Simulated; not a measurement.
# CoSbSr2O6, PBE +U: a self-consistent calculation at fixed positions

Program: an electronic-structure code (development build), plane waves with its own PAW datasets. The cell is a known structure type with other elements put in, at an estimated volume. It was generated, and needn't be a real material.

## Input

Lengths are in Å, energies in eV and positions fractional. Keys for the starting density, mixing and convergence are left out.

```yaml
crystal:
  lattice:
    - [0.0, 3.96524882, 3.96524882]
    - [3.96524882, 0.0, 3.96524882]
    - [3.96524882, 3.96524882, 0.0]
  symmetry: { detect: false, time_reversal: true }
  atoms:
    - { symbol: Co, position: [0.0, 0.0, 0.0], spin: 4.0 }
    - { symbol: Sb, position: [0.5, 0.5, 0.5] }
    - { symbol: Sr, position: [0.25, 0.25, 0.25] }
    - { symbol: Sr, position: [0.75, 0.75, 0.75] }
    - { symbol: O, position: [0.749669074, 0.250330926, 0.250330926] }
    - { symbol: O, position: [0.250330926, 0.749669074, 0.749669074] }
    - { symbol: O, position: [0.250330926, 0.749669074, 0.250330926] }
    - { symbol: O, position: [0.749669074, 0.250330926, 0.749669074] }
    - { symbol: O, position: [0.250330926, 0.250330926, 0.749669074] }
    - { symbol: O, position: [0.749669074, 0.749669074, 0.250330926] }
kpoints:
  mp_grid: { grid: [4, 4, 4], shift: [0.0, 0.0, 0.0] }
magnetization:
  spin_polarized: true
scf:
  occupations: { method: fermi_dirac, width: 0.0959 }
  lower_state_search: "off"
hamiltonian:
  pseudopotentials: { kind: paw }
  xc: pbe
  hubbard:
    projectors: all-electron-ortho-atomic
    sites: [{ l: d, u_eff: 4.35, site: 0 }]
basis:
  ecutwfc: 420
```

## Result

- Free energy: -22105.8400 eV per cell, -2210.5840 eV per atom (its zero depends on the PAW datasets)
- Energy extrapolated to zero smearing: -22105.8362 eV per cell
- Valence electrons: 88
- k-points at the start of the run: 36
- Spin: collinear
- Total spin moment of the cell: about 4.0 μB

Electrons near each atom are the smooth valence density's integral over a sphere (radii in Å: Co 1.39, Sb 1.40, Sr 1.40, O 0.95). The spheres may overlap, only waves up to 11 Å⁻¹ are summed, and the values aren't ionic charges. The spin moments are the program's own, from other spheres that don't overlap.

| Atom | Electrons | Spin moment, μB |
|---|---|---|
| Co 1 | 16.85 | 2.99 |
| Sb 2 | 14.04 | 0.03 |
| Sr 3 | 8.03 | 0.00 |
| Sr 4 | 8.03 | 0.00 |
| O 5 | 5.74 | 0.12 |
| O 6 | 5.74 | 0.12 |
| O 7 | 5.74 | 0.10 |
| O 8 | 5.74 | 0.10 |
| O 9 | 5.74 | 0.12 |
| O 10 | 5.74 | 0.12 |

Eigenvalues of the Hubbard occupation matrices (spin up; spin down):

- Co 1 3d: 0.99 0.99 1.00 1.00 1.00; 0.15 0.17 0.29 0.31 1.00

Long-wave Fourier components of the smooth valence density, as its integral over the cell times exp(-iG·r), in electrons:

| h k l | d, Å | Re | Im |
|---|---|---|---|
| 0 0 1 | 4.579 | 3.02 | 0.00 |
| 0 1 0 | 4.579 | 3.00 | 0.00 |
| 1 0 0 | 4.579 | 3.02 | 0.00 |
| 1 1 1 | 4.579 | 3.01 | 0.00 |
| 0 1 1 | 3.965 | 22.4 | 0.00 |
| 1 0 1 | 3.965 | 22.3 | 0.00 |
| 1 1 0 | 3.965 | 22.4 | 0.00 |
| 0 1 -1 | 2.804 | 19.9 | 0.00 |
| 1 0 -1 | 2.804 | 20.0 | 0.00 |
| 1 1 2 | 2.804 | 19.9 | 0.00 |
| 1 2 1 | 2.804 | 19.8 | 0.00 |
| 1 -1 0 | 2.804 | 19.9 | 0.00 |
| 2 1 1 | 2.804 | 19.9 | 0.00 |
| 0 1 2 | 2.391 | 3.68 | 0.00 |

This state isn't known to be the ground state.
